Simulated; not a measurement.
# BiAgCs2Br6, revPBE: a self-consistent calculation at fixed positions

Program: an electronic-structure code (development build), plane waves with its own PAW datasets. The cell matches entry 4131244 of the Crystallography Open Database, at 1.040 times its volume per atom.

## Input

Lengths are in Å, energies in eV and positions fractional. Keys for the starting density, mixing and convergence are left out.

```yaml
crystal:
  lattice:
    - [0.0, 5.689736, 5.689736]
    - [5.689736, 0.0, 5.689736]
    - [5.689736, 5.689736, 0.0]
  atoms:
    - { symbol: Bi, position: [0.0, 0.0, 0.0] }
    - { symbol: Ag, position: [0.5, 0.5, 0.5] }
    - { symbol: Cs, position: [0.25, 0.25, 0.25] }
    - { symbol: Cs, position: [0.75, 0.75, 0.75] }
    - { symbol: Br, position: [0.25055, 0.74945, 0.25055] }
    - { symbol: Br, position: [0.25055, 0.74945, 0.74945] }
    - { symbol: Br, position: [0.74945, 0.25055, 0.74945] }
    - { symbol: Br, position: [0.74945, 0.25055, 0.25055] }
    - { symbol: Br, position: [0.25055, 0.25055, 0.74945] }
    - { symbol: Br, position: [0.74945, 0.74945, 0.25055] }
kpoints:
  mp_grid: { grid: [3, 3, 3], shift: [0.0, 0.0, 0.0] }
magnetization:
  spin_polarized: false
scf:
  occupations: { method: fermi_dirac }
  lower_state_search: "off"
hamiltonian:
  pseudopotentials: { kind: paw }
  xc: revpbe
basis:
  ecutwfc: 420
```

## Result

- Free energy: -48096.5652 eV per cell, -4809.6565 eV per atom (its zero depends on the PAW datasets)
- Energy extrapolated to zero smearing: -48096.5652 eV per cell
- Valence electrons: 94
- k-points at the start of the run: 4
- Spin: not polarised

Electrons near each atom are the smooth valence density's integral over a sphere (radii in Å: Bi 1.40, Ag 1.40, Cs 1.40, Br 1.40). The spheres may overlap, only waves up to 11 Å⁻¹ are summed, and the values aren't ionic charges.

| Atom | Electrons |
|---|---|
| Bi 1 | 12.59 |
| Ag 2 | 17.86 |
| Cs 3 | 6.69 |
| Cs 4 | 6.69 |
| Br 5 | 6.09 |
| Br 6 | 6.09 |
| Br 7 | 6.09 |
| Br 8 | 6.09 |
| Br 9 | 6.09 |
| Br 10 | 6.09 |

Long-wave Fourier components of the smooth valence density, as its integral over the cell times exp(-iG·r), in electrons:

| h k l | d, Å | Re | Im |
|---|---|---|---|
| 0 0 1 | 6.570 | -4.71 | 0.00 |
| 0 1 0 | 6.570 | -4.71 | 0.00 |
| 1 0 0 | 6.570 | -4.71 | 0.00 |
| 1 1 1 | 6.570 | -4.71 | 0.00 |
| 0 1 1 | 5.690 | 27.1 | 0.00 |
| 1 0 1 | 5.690 | 27.1 | 0.00 |
| 1 1 0 | 5.690 | 27.1 | 0.00 |
| 0 1 -1 | 4.023 | 25.5 | 0.00 |
| 1 0 -1 | 4.023 | 25.5 | 0.00 |
| 1 1 2 | 4.023 | 25.5 | 0.00 |
| 1 2 1 | 4.023 | 25.5 | 0.00 |
| 1 -1 0 | 4.023 | 25.5 | 0.00 |
| 2 1 1 | 4.023 | 25.5 | 0.00 |
| 1 1 -1 | 3.431 | -4.89 | 0.00 |

This state isn't known to be the ground state.
